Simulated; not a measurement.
# RbLi3Zn2P4, r2SCAN: a self-consistent calculation at fixed positions

Program: an electronic-structure code (development build), plane waves with its own PAW datasets. The cell is a crystal's, with a point defect. It was generated, and needn't be a real material.

## Input

Lengths are in Å, energies in eV and positions fractional. Keys for the starting density, mixing and convergence are left out.

```yaml
crystal:
  lattice:
    - [0.215311, -0.015065, 5.352268]
    - [6.068902, 0.026869, 0.227821]
    - [2.952861, 5.979548, -2.577688]
  atoms:
    - { symbol: Rb, position: [0.343797, 0.884221, 0.681904] }
    - { symbol: Li, position: [0.642887, 0.154773, 0.283472] }
    - { symbol: Li, position: [0.094974, 0.549047, 0.264139] }
    - { symbol: Li, position: [0.855299, 0.481557, 0.668723] }
    - { symbol: Zn, position: [0.277082, 0.996012, 0.984234] }
    - { symbol: Zn, position: [0.732084, 0.983245, 0.020983] }
    - { symbol: P, position: [0.078052, 0.107321, 0.21247] }
    - { symbol: P, position: [0.935599, 0.872071, 0.786515] }
    - { symbol: P, position: [0.38571, 0.287783, 0.799019] }
    - { symbol: P, position: [0.624697, 0.711668, 0.213088] }
kpoints:
  mp_grid: { grid: [4, 4, 3], shift: [0.5, 0.5, 0.0] }
magnetization:
  spin_polarized: false
scf:
  occupations: { method: methfessel_paxton, width: 0.0129 }
  lower_state_search: "off"
hamiltonian:
  pseudopotentials: { kind: paw }
  xc: r2scan
basis:
  ecutwfc: 500
```

## Result

- Free energy: -13577.7605 eV per cell, -1357.7760 eV per atom (its zero depends on the PAW datasets)
- Energy extrapolated to zero smearing: -13577.7605 eV per cell
- Valence electrons: 62
- k-points at the start of the run: 24
- Spin: not polarised

Electrons near each atom are the smooth valence density's integral over a sphere (radii in Å: Rb 1.40, Li 1.40, Zn 1.40, P 1.39). The spheres may overlap, only waves up to 11 Å⁻¹ are summed, and the values aren't ionic charges.

| Atom | Electrons |
|---|---|
| Rb 1 | 7.75 |
| Li 2 | 2.53 |
| Li 3 | 2.55 |
| Li 4 | 2.46 |
| Zn 5 | 12.44 |
| Zn 6 | 12.43 |
| P 7 | 4.41 |
| P 8 | 4.48 |
| P 9 | 4.92 |
| P 10 | 5.08 |

Long-wave Fourier components of the smooth valence density, as its integral over the cell times exp(-iG·r), in electrons:

| h k l | d, Å | Re | Im |
|---|---|---|---|
| 0 0 1 | 5.958 | 20.4 | 3.36 |
| 0 1 1 | 5.418 | 17.8 | 2.69 |
| 0 1 0 | 5.378 | 26.4 | 4.76 |
| 1 0 -1 | 4.884 | -9.75 | 3.42 |
| 1 0 0 | 4.863 | -3.39 | -3.00 |
| 1 1 0 | 4.169 | -5.31 | -3.83 |
| 1 -1 -1 | 3.859 | -5.54 | 3.67 |
| 1 1 1 | 3.418 | -0.27 | 2.89 |
| 1 1 -1 | 3.413 | -6.32 | 1.75 |
| 0 1 2 | 3.335 | 18.4 | -1.95 |
| 0 1 -1 | 3.307 | 19.5 | -1.71 |
| 1 -1 -2 | 3.254 | -4.99 | -1.76 |
| 1 -1 0 | 3.224 | -3.74 | -2.43 |
| 1 0 -2 | 3.196 | -5.21 | 0.83 |

This state isn't known to be the ground state.
